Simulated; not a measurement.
# Cd2C2O6, a composed functional: a self-consistent calculation at fixed positions

Program: an electronic-structure code (development build), plane waves with its own PAW datasets. The cell is a known structure type with other elements put in, at an estimated volume, with no exact symmetry. It was generated, and needn't be a real material.

## Input

Lengths are in Å, energies in eV and positions fractional. Keys for the starting density, mixing and convergence are left out.

```yaml
crystal:
  lattice:
    - [5.0587835, -0.02775858, 0.01685654]
    - [-2.55343105, 4.42327281, -0.11030447]
    - [-2.51926017, 1.35705107, 5.30620801]
  atoms:
    - { symbol: Cd, position: [0.002669, 0.993702, 0.008483] }
    - { symbol: Cd, position: [0.507014, 0.512701, 0.502507] }
    - { symbol: C, position: [0.247884, 0.750661, 0.746155] }
    - { symbol: C, position: [0.745148, 0.249175, 0.243935] }
    - { symbol: O, position: [0.512198, 0.734293, 0.748114] }
    - { symbol: O, position: [0.27103, 0.037139, 0.755468] }
    - { symbol: O, position: [0.96092, 0.469129, 0.74175] }
    - { symbol: O, position: [0.481862, 0.234167, 0.258745] }
    - { symbol: O, position: [0.746437, 0.995549, 0.239525] }
    - { symbol: O, position: [0.032011, 0.529034, 0.25287] }
kpoints:
  mp_grid: { grid: [4, 4, 4], shift: [0.5, 0.5, 0.5] }
magnetization:
  spin_polarized: false
scf:
  occupations: { method: fermi_dirac }
  lower_state_search: "off"
hamiltonian:
  pseudopotentials: { kind: paw }
  xc: { exchange: r2scan, correlation: pbe }
basis:
  ecutwfc: 500
```

## Result

- Free energy: -20448.3072 eV per cell, -2044.8307 eV per atom (its zero depends on the PAW datasets)
- Energy extrapolated to zero smearing: -20448.3072 eV per cell
- Valence electrons: 84
- k-points at the start of the run: 32
- Spin: not polarised

Electrons near each atom are the smooth valence density's integral over a sphere (radii in Å: Cd 1.40, C 1.06, O 0.95). The spheres may overlap, only waves up to 11 Å⁻¹ are summed, and the values aren't ionic charges.

| Atom | Electrons |
|---|---|
| Cd 1 | 18.58 |
| Cd 2 | 18.65 |
| C 3 | 4.65 |
| C 4 | 5.18 |
| O 5 | 5.86 |
| O 6 | 5.78 |
| O 7 | 5.77 |
| O 8 | 5.92 |
| O 9 | 5.95 |
| O 10 | 5.80 |

Long-wave Fourier components of the smooth valence density, as its integral over the cell times exp(-iG·r), in electrons:

| h k l | d, Å | Re | Im |
|---|---|---|---|
| 0 0 1 | 5.344 | -0.19 | -0.65 |
| 0 1 0 | 4.300 | 0.08 | 0.77 |
| 1 -1 -1 | 4.219 | -0.05 | -1.83 |
| 1 0 0 | 4.195 | -1.01 | 0.50 |
| 1 -1 0 | 3.910 | 17.2 | -0.65 |
| 1 0 -1 | 3.864 | 18.9 | 0.95 |
| 0 1 1 | 3.787 | 19.6 | -2.68 |
| 0 1 -1 | 3.036 | 37.8 | 1.46 |
| 1 0 1 | 2.927 | 36.1 | -1.95 |
| 1 -1 -2 | 2.924 | 36.2 | 1.27 |
| 0 0 2 | 2.672 | -3.25 | -2.12 |
| 1 -1 1 | 2.629 | 0.49 | -0.21 |
| 1 0 -2 | 2.607 | -0.24 | 1.82 |
| 1 -2 -1 | 2.552 | 16.8 | 0.16 |

This state isn't known to be the ground state.
